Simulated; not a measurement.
# O6Li7Ge, r2SCAN: a self-consistent calculation at fixed positions

Program: an electronic-structure code (development build), plane waves with its own PAW datasets. The cell is a known structure type with other elements put in, at an estimated volume. It was generated, and needn't be a real material.

## Input

Lengths are in Å, energies in eV and positions fractional. Keys for the starting density, mixing and convergence are left out.

```yaml
crystal:
  lattice:
    - [5.245959, 0.0, 0.0]
    - [-2.622979, 4.543138, 0.0]
    - [0.0, -3.028756, 4.890911]
  atoms:
    - { symbol: O, position: [0.402, 0.194, 0.246] }
    - { symbol: O, position: [0.052, 0.454, 0.246] }
    - { symbol: O, position: [0.792, 0.844, 0.246] }
    - { symbol: Li, position: [0.44, 0.58, 0.33] }
    - { symbol: Li, position: [0.75, 0.19, 0.33] }
    - { symbol: Li, position: [0.14, 0.89, 0.33] }
    - { symbol: O, position: [0.888, 0.516, 0.754] }
    - { symbol: O, position: [0.238, 0.126, 0.754] }
    - { symbol: O, position: [0.628, 0.866, 0.754] }
    - { symbol: Li, position: [0.53, 0.45, 0.67] }
    - { symbol: Li, position: [0.22, 0.75, 0.67] }
    - { symbol: Li, position: [0.92, 0.14, 0.67] }
    - { symbol: Li, position: [0.67, 0.34, 0.01] }
    - { symbol: Ge, position: [0.0, 0.0, 0.0] }
kpoints:
  mp_grid: { grid: [4, 5, 4], shift: [0.0, 0.5, 0.0] }
magnetization:
  spin_polarized: false
scf:
  occupations: { method: fermi_dirac }
  lower_state_search: "off"
hamiltonian:
  pseudopotentials: { kind: paw }
  xc: r2scan
basis:
  ecutwfc: 500
```

## Result

- Free energy: -9159.5109 eV per cell, -654.2508 eV per atom (its zero depends on the PAW datasets)
- Energy extrapolated to zero smearing: -9159.3897 eV per cell
- Valence electrons: 71
- k-points at the start of the run: 42
- Spin: not polarised

Electrons near each atom are the smooth valence density's integral over a sphere (radii in Å: O 0.95, Li 1.40, Ge 1.40). The spheres may overlap, only waves up to 11 Å⁻¹ are summed, and the values aren't ionic charges.

| Atom | Electrons |
|---|---|
| O 1 | 5.75 |
| O 2 | 5.75 |
| O 3 | 5.75 |
| Li 4 | 4.70 |
| Li 5 | 4.70 |
| Li 6 | 4.70 |
| O 7 | 5.74 |
| O 8 | 5.74 |
| O 9 | 5.74 |
| Li 10 | 4.70 |
| Li 11 | 4.70 |
| Li 12 | 4.70 |
| Li 13 | 3.55 |
| Ge 14 | 13.65 |

Long-wave Fourier components of the smooth valence density, as its integral over the cell times exp(-iG·r), in electrons:

| h k l | d, Å | Re | Im |
|---|---|---|---|
| 0 0 1 | 4.891 | 8.01 | -0.16 |
| 0 1 -1 | 4.340 | 12.5 | -3.31 |
| 1 -1 0 | 4.340 | 12.5 | -3.31 |
| 1 0 0 | 4.340 | 12.5 | 3.31 |
| 0 1 0 | 3.862 | 11.0 | -2.88 |
| 1 0 -1 | 3.862 | 11.0 | 2.88 |
| 1 -1 1 | 3.862 | 11.0 | -2.88 |
| 0 1 -2 | 2.854 | 7.54 | -1.56 |
| 1 0 1 | 2.854 | 7.54 | 1.56 |
| 1 -1 -1 | 2.854 | 7.54 | -1.56 |
| 1 -2 1 | 2.623 | -6.33 | -0.01 |
| 1 1 -1 | 2.623 | -6.33 | -0.01 |
| 2 -1 0 | 2.623 | -6.33 | 0.01 |
| 0 1 1 | 2.465 | 5.83 | -0.64 |

This state isn't known to be the ground state.
